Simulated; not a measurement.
# Zn2Br4, a composed functional: a self-consistent calculation at fixed positions

Program: an electronic-structure code (development build), plane waves with its own PAW datasets. The cell is strained, with displaced atoms. It was generated, and needn't be a real material.

## Input

Lengths are in Å, energies in eV and positions fractional. Keys for the starting density, mixing and convergence are left out.

```yaml
crystal:
  lattice:
    - [5.932943, 3.304857, -0.037084]
    - [-2.00026, 3.344023, 0.056259]
    - [-0.063027, -2.16227, 6.20861]
  atoms:
    - { symbol: Zn, position: [0.990043, 0.002895, 0.987314] }
    - { symbol: Zn, position: [0.502417, 0.467312, 0.997543] }
    - { symbol: Br, position: [0.164921, 0.361236, 0.729334] }
    - { symbol: Br, position: [0.654834, 0.899074, 0.772976] }
    - { symbol: Br, position: [0.372222, 0.190954, 0.246137] }
    - { symbol: Br, position: [0.876506, 0.645943, 0.252081] }
kpoints:
  mp_grid: { grid: [3, 5, 3], shift: [0.0, 0.5, 0.5] }
magnetization:
  spin_polarized: false
scf:
  occupations: { method: fermi_dirac }
  lower_state_search: "off"
hamiltonian:
  pseudopotentials: { kind: paw }
  xc: { exchange: r2scan, correlation: pbe }
basis:
  ecutwfc: 500
```

## Result

- Free energy: -17825.4108 eV per cell, -2970.9018 eV per atom (its zero depends on the PAW datasets)
- Energy extrapolated to zero smearing: -17825.4108 eV per cell
- Valence electrons: 52
- k-points at the start of the run: 23
- Spin: not polarised

Electrons near each atom are the smooth valence density's integral over a sphere (radii in Å: Zn 1.40, Br 1.40). The spheres may overlap, only waves up to 11 Å⁻¹ are summed, and the values aren't ionic charges.

| Atom | Electrons |
|---|---|
| Zn 1 | 10.82 |
| Zn 2 | 10.91 |
| Br 3 | 6.09 |
| Br 4 | 6.14 |
| Br 5 | 6.12 |
| Br 6 | 6.09 |

Long-wave Fourier components of the smooth valence density, as its integral over the cell times exp(-iG·r), in electrons:

| h k l | d, Å | Re | Im |
|---|---|---|---|
| 1 0 0 | 6.667 | -0.21 | 0.50 |
| 0 0 1 | 6.228 | 21.5 | 0.86 |
| 1 0 -1 | 5.051 | -1.04 | 1.53 |
| 1 0 1 | 4.176 | -0.77 | 1.98 |
| 0 1 0 | 3.747 | -0.17 | -3.33 |
| 0 1 -1 | 3.686 | 0.80 | -3.66 |
| 1 -1 0 | 3.385 | 20.6 | -1.07 |
| 2 0 0 | 3.333 | 14.5 | 1.52 |
| 1 1 -1 | 3.271 | 17.0 | 1.34 |
| 2 0 -1 | 3.200 | 5.03 | 2.70 |
| 1 -1 1 | 3.183 | 4.71 | -0.90 |
| 1 1 0 | 3.159 | 4.92 | 5.31 |
| 0 0 2 | 3.114 | 4.96 | 1.63 |
| 1 0 -2 | 3.051 | 1.50 | 0.50 |

This state isn't known to be the ground state.
